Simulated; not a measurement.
# Rh2Eu4B6, PBE: a self-consistent calculation at fixed positions

Program: an electronic-structure code (development build), plane waves with its own PAW datasets. The cell is a known structure type with other elements put in, at an estimated volume. It was generated, and needn't be a real material.

## Input

Lengths are in Å, energies in eV and positions fractional. Keys for the starting density, mixing and convergence are left out.

```yaml
crystal:
  lattice:
    - [5.195802, 0.0, 0.0]
    - [-2.597901, 4.499701, 0.0]
    - [0.0, 0.0, 7.952318]
  atoms:
    - { symbol: Rh, position: [0.0, 0.0, 0.0] }
    - { symbol: Rh, position: [0.0, 0.0, 0.5] }
    - { symbol: Eu, position: [0.66667, 0.33333, 0.55235] }
    - { symbol: Eu, position: [0.33334, 0.66667, 0.05235] }
    - { symbol: Eu, position: [0.66667, 0.33333, 0.94765] }
    - { symbol: Eu, position: [0.33333, 0.66666, 0.44765] }
    - { symbol: B, position: [0.3178, 0.1589, 0.25] }
    - { symbol: B, position: [0.1589, 0.3178, 0.75] }
    - { symbol: B, position: [0.8411, 0.1589, 0.25] }
    - { symbol: B, position: [0.6822, 0.8411, 0.75] }
    - { symbol: B, position: [0.8411, 0.6822, 0.25] }
    - { symbol: B, position: [0.1589, 0.8411, 0.75] }
kpoints:
  mp_grid: { grid: [4, 4, 3], shift: [0.0, 0.0, 0.5] }
magnetization:
  spin_polarized: false
scf:
  occupations: { method: fermi_dirac }
  lower_state_search: "off"
hamiltonian:
  pseudopotentials: { kind: paw }
  xc: pbe
basis:
  ecutwfc: 420
```

## Result

- Free energy: -48779.9512 eV per cell, -4064.9959 eV per atom (its zero depends on the PAW datasets)
- Energy extrapolated to zero smearing: -48778.5567 eV per cell
- Valence electrons: 120
- k-points at the start of the run: 8
- Spin: not polarised

Electrons near each atom are the smooth valence density's integral over a sphere (radii in Å: Rh 1.40, Eu 1.40, B 1.15). The spheres may overlap, only waves up to 11 Å⁻¹ are summed, and the values aren't ionic charges.

| Atom | Electrons |
|---|---|
| Rh 1 | 16.31 |
| Rh 2 | 16.31 |
| Eu 3 | 14.91 |
| Eu 4 | 14.91 |
| Eu 5 | 14.91 |
| Eu 6 | 14.91 |
| B 7 | 2.36 |
| B 8 | 2.36 |
| B 9 | 2.36 |
| B 10 | 2.36 |
| B 11 | 2.36 |
| B 12 | 2.36 |

Long-wave Fourier components of the smooth valence density, as its integral over the cell times exp(-iG·r), in electrons:

| h k l | d, Å | Re | Im |
|---|---|---|---|
| 0 1 0 | 4.500 | 4.65 | 0.00 |
| 1 0 0 | 4.500 | 4.65 | 0.00 |
| 1 -1 0 | 4.500 | 4.65 | 0.00 |
| 0 0 2 | 3.976 | 52.3 | 0.00 |
| 0 1 1 | 3.916 | 10.2 | 0.00 |
| 0 1 -1 | 3.916 | -10.2 | 0.00 |
| 1 0 1 | 3.916 | -10.2 | 0.00 |
| 1 0 -1 | 3.916 | 10.2 | 0.00 |
| 1 -1 1 | 3.916 | 10.2 | 0.00 |
| 1 -1 -1 | 3.916 | -10.2 | 0.00 |
| 0 1 2 | 2.980 | 4.51 | 0.00 |
| 0 1 -2 | 2.980 | 4.51 | 0.00 |
| 1 0 2 | 2.980 | 4.51 | 0.00 |
| 1 0 -2 | 2.980 | 4.51 | 0.00 |

This state isn't known to be the ground state.
